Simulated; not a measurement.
# Cs2, PBE: a self-consistent calculation at fixed positions

Program: an electronic-structure code (development build), plane waves with its own PAW datasets. The system is an isolated atom, molecule or cluster in a periodic box.

## Input

Lengths are in Å, energies in eV and positions fractional. Keys for the starting density, mixing and convergence are left out.

```yaml
crystal:
  lattice:
    - [8.501543, 0.0, 0.0]
    - [0.0, 12.061644, 0.0]
    - [0.0, 0.0, 10.996471]
  atoms:
    - { symbol: Cs, position: [0.727417, 0.823568, 0.414493] }
    - { symbol: Cs, position: [0.053503, 0.477323, 0.236305] }
kpoints:
  mp_grid: { grid: [1, 1, 1], shift: [0.0, 0.0, 0.0] }
magnetization:
  spin_polarized: false
scf:
  occupations: { method: fermi_dirac }
  lower_state_search: "off"
hamiltonian:
  pseudopotentials: { kind: paw }
  xc: pbe
basis:
  ecutwfc: 420
```

## Result

- Free energy: -11341.0602 eV per cell, -5670.5301 eV per atom (its zero depends on the PAW datasets)
- Energy extrapolated to zero smearing: -11341.0528 eV per cell
- Valence electrons: 18
- k-points at the start of the run: 1
- Spin: not polarised

Electrons near each atom are the smooth valence density's integral over a sphere (radii in Å: Cs 1.40). The spheres may overlap, only waves up to 11 Å⁻¹ are summed, and the values aren't ionic charges.

| Atom | Electrons |
|---|---|
| Cs 1 | 6.65 |
| Cs 2 | 6.65 |

Long-wave Fourier components of the smooth valence density, as its integral over the cell times exp(-iG·r), in electrons:

| h k l | d, Å | Re | Im |
|---|---|---|---|
| 0 1 0 | 12.062 | -4.53 | 6.27 |
| 0 0 1 | 10.996 | -6.25 | -12.2 |
| 1 0 0 | 8.502 | 5.96 | 4.90 |
| 0 1 1 | 8.126 | -0.88 | -0.14 |
| 0 1 -1 | 8.126 | -5.79 | -11.4 |
| 1 1 0 | 6.949 | -13.2 | 3.47 |
| 1 -1 0 | 6.949 | -0.43 | 6.89 |
| 1 0 1 | 6.726 | 2.58 | -11.8 |
| 1 0 -1 | 6.726 | 0.08 | -0.04 |
| 0 2 0 | 6.031 | 2.25 | 6.78 |
| 1 1 1 | 5.874 | 6.84 | 7.63 |
| 1 1 -1 | 5.874 | 2.39 | -10.9 |
| 1 -1 1 | 5.874 | -0.25 | 0.11 |
| 1 -1 -1 | 5.874 | -9.55 | -5.68 |

This state isn't known to be the ground state.
